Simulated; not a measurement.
# Na4I2, PBEsol with spin-orbit coupling: a self-consistent calculation at fixed positions

Program: an electronic-structure code (development build), plane waves with its own PAW datasets. The cell is a known structure type with other elements put in, at an estimated volume. It was generated, and needn't be a real material.

## Input

Lengths are in Å, energies in eV and positions fractional. Keys for the starting density, mixing and convergence are left out.

```yaml
crystal:
  lattice:
    - [4.300625, 0.0, 0.0]
    - [0.0, 4.300625, 0.0]
    - [0.0, 0.0, 8.774326]
  atoms:
    - { symbol: Na, position: [0.0, 0.0, 0.0] }
    - { symbol: Na, position: [0.5, 0.5, 0.0] }
    - { symbol: Na, position: [0.5, 0.0, 0.63] }
    - { symbol: Na, position: [0.0, 0.5, 0.37] }
    - { symbol: I, position: [0.5, 0.0, 0.27] }
    - { symbol: I, position: [0.0, 0.5, 0.73] }
kpoints:
  mp_grid: { grid: [4, 4, 2], shift: [0.5, 0.5, 0.0] }
magnetization:
  noncollinear: true
  spin_orbit: true
scf:
  occupations: { method: fermi_dirac }
hamiltonian:
  pseudopotentials: { kind: paw_fr }
  xc: pbesol
basis:
  ecutwfc: 420
```

## Result

- Free energy: -20777.1233 eV per cell, -3462.8539 eV per atom (its zero depends on the PAW datasets)
- Energy extrapolated to zero smearing: -20777.0599 eV per cell
- Valence electrons: 70
- k-points at the start of the run: 6
- Spin: spinor wavefunctions, with every site's spin moment under 0.01 μB

Electrons near each atom are the smooth valence density's integral over a sphere (radii in Å: Na 1.40, I 1.40). The spheres may overlap, only waves up to 11 Å⁻¹ are summed, and the values aren't ionic charges.

| Atom | Electrons |
|---|---|
| Na 1 | 8.35 |
| Na 2 | 8.35 |
| Na 3 | 8.26 |
| Na 4 | 8.26 |
| I 5 | 15.15 |
| I 6 | 15.15 |

Long-wave Fourier components of the smooth valence density, as its integral over the cell times exp(-iG·r), in electrons:

| h k l | d, Å | Re | Im |
|---|---|---|---|
| 0 0 1 | 8.774 | 1.50 | 0.00 |
| 0 0 2 | 4.387 | -11.1 | 0.00 |
| 0 1 1 | 3.862 | 0.00 | -13.6 |
| 0 1 -1 | 3.862 | 0.00 | 13.6 |
| 1 0 1 | 3.862 | 0.00 | 13.6 |
| 1 0 -1 | 3.862 | 0.00 | -13.6 |
| 0 1 2 | 3.071 | 0.00 | -8.13 |
| 0 1 -2 | 3.071 | 0.00 | 8.13 |
| 1 0 2 | 3.071 | 0.00 | 8.13 |
| 1 0 -2 | 3.071 | 0.00 | -8.13 |
| 1 1 0 | 3.041 | -20.6 | 0.00 |
| 1 -1 0 | 3.041 | -20.6 | 0.00 |
| 0 0 3 | 2.925 | 30.6 | 0.00 |
| 1 1 1 | 2.873 | 24.4 | 0.00 |

A later search on this cell and these settings reached a state 2.6 meV per atom lower, so the state above isn't the ground state.
